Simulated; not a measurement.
# S8Er4Cd2, PBE +U: a self-consistent calculation at fixed positions

Program: an electronic-structure code (development build), plane waves with its own PAW datasets. The cell is a known structure type with other elements put in, then strained and with its atoms displaced. It was generated, and needn't be a real material.

## Input

Lengths are in Å, energies in eV and positions fractional. Keys for the starting density, mixing and convergence are left out.

```yaml
crystal:
  lattice:
    - [0.002399, 5.511468, 5.507871]
    - [5.50655, -0.020129, 5.530399]
    - [5.473877, 5.501322, 0.012545]
  atoms:
    - { symbol: S, position: [0.381864, 0.378866, 0.376787] }
    - { symbol: S, position: [0.387315, 0.87997, 0.864431] }
    - { symbol: S, position: [0.382929, 0.376942, 0.865408] }
    - { symbol: S, position: [0.900659, 0.378383, 0.865395] }
    - { symbol: S, position: [0.867289, 0.367937, 0.378384] }
    - { symbol: S, position: [0.87806, 0.871717, 0.857783] }
    - { symbol: S, position: [0.363085, 0.877112, 0.376342] }
    - { symbol: S, position: [0.86186, 0.88577, 0.379877] }
    - { symbol: Er, position: [0.614488, 0.647912, 0.614972], spin: 3.0 }
    - { symbol: Er, position: [0.127557, 0.626151, 0.62713], spin: 3.0 }
    - { symbol: Er, position: [0.624917, 0.614499, 0.121333], spin: -3.0 }
    - { symbol: Er, position: [0.623311, 0.123768, 0.619697], spin: -3.0 }
    - { symbol: Cd, position: [0.001217, 0.004561, 2.0e-05] }
    - { symbol: Cd, position: [0.254252, 0.243879, 0.252806] }
kpoints:
  mp_grid: { grid: [3, 3, 3], shift: [0.5, 0.0, 0.0] }
magnetization:
  spin_polarized: true
scf:
  occupations: { method: cold, width: 0.0205 }
hamiltonian:
  pseudopotentials: { kind: paw }
  xc: pbe
  hubbard:
    sites: [{ species: Er, l: f, u_eff: 3.42 }]
    projectors: all-electron-ortho-atomic
basis:
  ecutwfc: 420
```

## Result

- Free energy: -72093.9850 eV per cell, -5149.5704 eV per atom (its zero depends on the PAW datasets)
- Energy extrapolated to zero smearing: -72093.9850 eV per cell
- Valence electrons: 176
- k-points at the start of the run: 14
- Spin: collinear
- Total spin moment of the cell: about 0.0 μB

Electrons near each atom are the smooth valence density's integral over a sphere (radii in Å: S 1.32, Er 1.40, Cd 1.40). The spheres may overlap, only waves up to 11 Å⁻¹ are summed, and the values aren't ionic charges. The spin moments are the program's own, from other spheres that don't overlap.

| Atom | Electrons | Spin moment, μB |
|---|---|---|
| S 1 | 5.48 | 0.00 |
| S 2 | 5.48 | 0.00 |
| S 3 | 5.43 | 0.00 |
| S 4 | 5.46 | 0.00 |
| S 5 | 5.42 | 0.00 |
| S 6 | 5.43 | 0.00 |
| S 7 | 5.48 | 0.00 |
| S 8 | 5.48 | 0.00 |
| Er 9 | 19.79 | 2.93 |
| Er 10 | 19.87 | 2.93 |
| Er 11 | 19.80 | -2.93 |
| Er 12 | 19.89 | -2.93 |
| Cd 13 | 18.87 | 0.00 |
| Cd 14 | 18.91 | 0.00 |

Long-wave Fourier components of the smooth valence density, as its integral over the cell times exp(-iG·r), in electrons:

| h k l | d, Å | Re | Im |
|---|---|---|---|
| 0 1 0 | 6.387 | -7.15 | 9.81 |
| 1 1 1 | 6.356 | -9.56 | -13.5 |
| 1 0 0 | 6.352 | -11.4 | 8.24 |
| 0 0 1 | 6.336 | -12.0 | 9.98 |
| 1 0 1 | 5.516 | 3.76 | 0.73 |
| 1 1 0 | 5.513 | -0.24 | -0.57 |
| 0 1 1 | 5.489 | -5.26 | -0.88 |
| 0 1 -1 | 3.903 | 30.4 | -2.93 |
| 1 2 1 | 3.902 | 30.9 | 3.07 |
| 1 -1 0 | 3.902 | 30.3 | 2.37 |
| 2 1 1 | 3.896 | 30.6 | 0.97 |
| 1 1 2 | 3.880 | 30.9 | -3.32 |
| 1 0 -1 | 3.877 | 30.7 | -1.02 |
| 1 -1 1 | 3.333 | 31.6 | -38.9 |

This state isn't known to be the ground state. An open f shell has many self-consistent states, and a run often ends in a higher one.
